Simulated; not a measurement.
# Hg7InEr4, a composed functional +U: a self-consistent calculation at fixed positions

Program: an electronic-structure code (development build), plane waves with its own PAW datasets. The cell is a crystal's, with a point defect. It was generated, and needn't be a real material.

## Input

Lengths are in Å, energies in eV and positions fractional. Keys for the starting density, mixing and convergence are left out.

```yaml
crystal:
  lattice:
    - [2.437874, 4.233515, -6.773845]
    - [-2.3965, 4.118403, 3.331951]
    - [4.905239, 0.007117, 3.401471]
  atoms:
    - { symbol: Hg, position: [0.129847, 0.529737, 0.210415] }
    - { symbol: Hg, position: [0.627776, 0.043119, 0.712957] }
    - { symbol: In, position: [0.37166, 0.282385, 0.946098] }
    - { symbol: Hg, position: [0.875642, 0.800321, 0.459868] }
    - { symbol: Hg, position: [0.114171, 0.207495, 0.542907] }
    - { symbol: Hg, position: [0.624731, 0.704895, 0.036475] }
    - { symbol: Hg, position: [0.375123, 0.965472, 0.291324] }
    - { symbol: Hg, position: [0.875743, 0.459837, 0.804684] }
    - { symbol: Er, position: [0.007869, 0.003164, 0.003571] }
    - { symbol: Er, position: [0.498706, 0.500629, 0.508639] }
    - { symbol: Er, position: [0.247585, 0.747289, 0.738992] }
    - { symbol: Er, position: [0.752142, 0.240343, 0.247611] }
kpoints:
  mp_grid: { grid: [3, 3, 3], shift: [0.5, 0.5, 0.0] }
magnetization:
  spin_polarized: false
scf:
  occupations: { method: fermi_dirac }
hamiltonian:
  pseudopotentials: { kind: paw }
  xc: { exchange: r2scan, correlation: pbe }
  hubbard: { projectors: atomic, sites: [{ species: Er, l: f, u_eff: 6.89 }] }
basis:
  ecutwfc: 500
```

## Result

- Free energy: -150774.1019 eV per cell, -12564.5085 eV per atom (its zero depends on the PAW datasets)
- Energy extrapolated to zero smearing: -150774.0247 eV per cell
- Valence electrons: 241
- k-points at the start of the run: 14
- Spin: not polarised

Electrons near each atom are the smooth valence density's integral over a sphere (radii in Å: Hg 1.40, In 1.40, Er 1.40). The spheres may overlap, only waves up to 11 Å⁻¹ are summed, and the values aren't ionic charges.

| Atom | Electrons |
|---|---|
| Hg 1 | 18.75 |
| Hg 2 | 18.75 |
| In 3 | 11.62 |
| Hg 4 | 18.74 |
| Hg 5 | 18.79 |
| Hg 6 | 18.73 |
| Hg 7 | 18.73 |
| Hg 8 | 18.73 |
| Er 9 | 20.09 |
| Er 10 | 20.08 |
| Er 11 | 20.09 |
| Er 12 | 20.08 |

Eigenvalues of the Hubbard occupation matrices (for one spin):

- Er 9 4f: 0.00 0.99 0.99 0.99 1.00 1.00 1.00
- Er 10 4f: 0.00 0.99 0.99 0.99 1.00 1.00 1.00
- Er 11 4f: 0.00 0.99 0.99 0.99 1.00 1.00 1.00
- Er 12 4f: 0.00 0.99 0.99 0.99 1.00 1.00 1.00

Long-wave Fourier components of the smooth valence density, as its integral over the cell times exp(-iG·r), in electrons:

| h k l | d, Å | Re | Im |
|---|---|---|---|
| 1 0 0 | 7.917 | 6.24 | 4.02 |
| 0 0 1 | 5.809 | -5.68 | 0.20 |
| 0 1 0 | 5.652 | 3.55 | 3.42 |
| 1 0 -1 | 5.301 | 5.54 | 6.17 |
| 1 -1 0 | 5.214 | -4.13 | 6.17 |
| 1 0 1 | 4.241 | 9.52 | 4.82 |
| 0 1 -1 | 4.188 | 10.6 | 5.32 |
| 1 1 0 | 4.162 | 10.6 | -5.22 |
| 1 -1 -1 | 4.071 | -6.13 | 0.94 |
| 2 0 0 | 3.958 | 0.47 | -7.08 |
| 0 1 1 | 3.926 | -2.78 | 1.46 |
| 1 -1 1 | 3.714 | -3.84 | -0.34 |
| 1 1 -1 | 3.691 | -1.84 | -9.43 |
| 2 0 -1 | 3.690 | -4.06 | -8.25 |

This state isn't known to be the ground state.
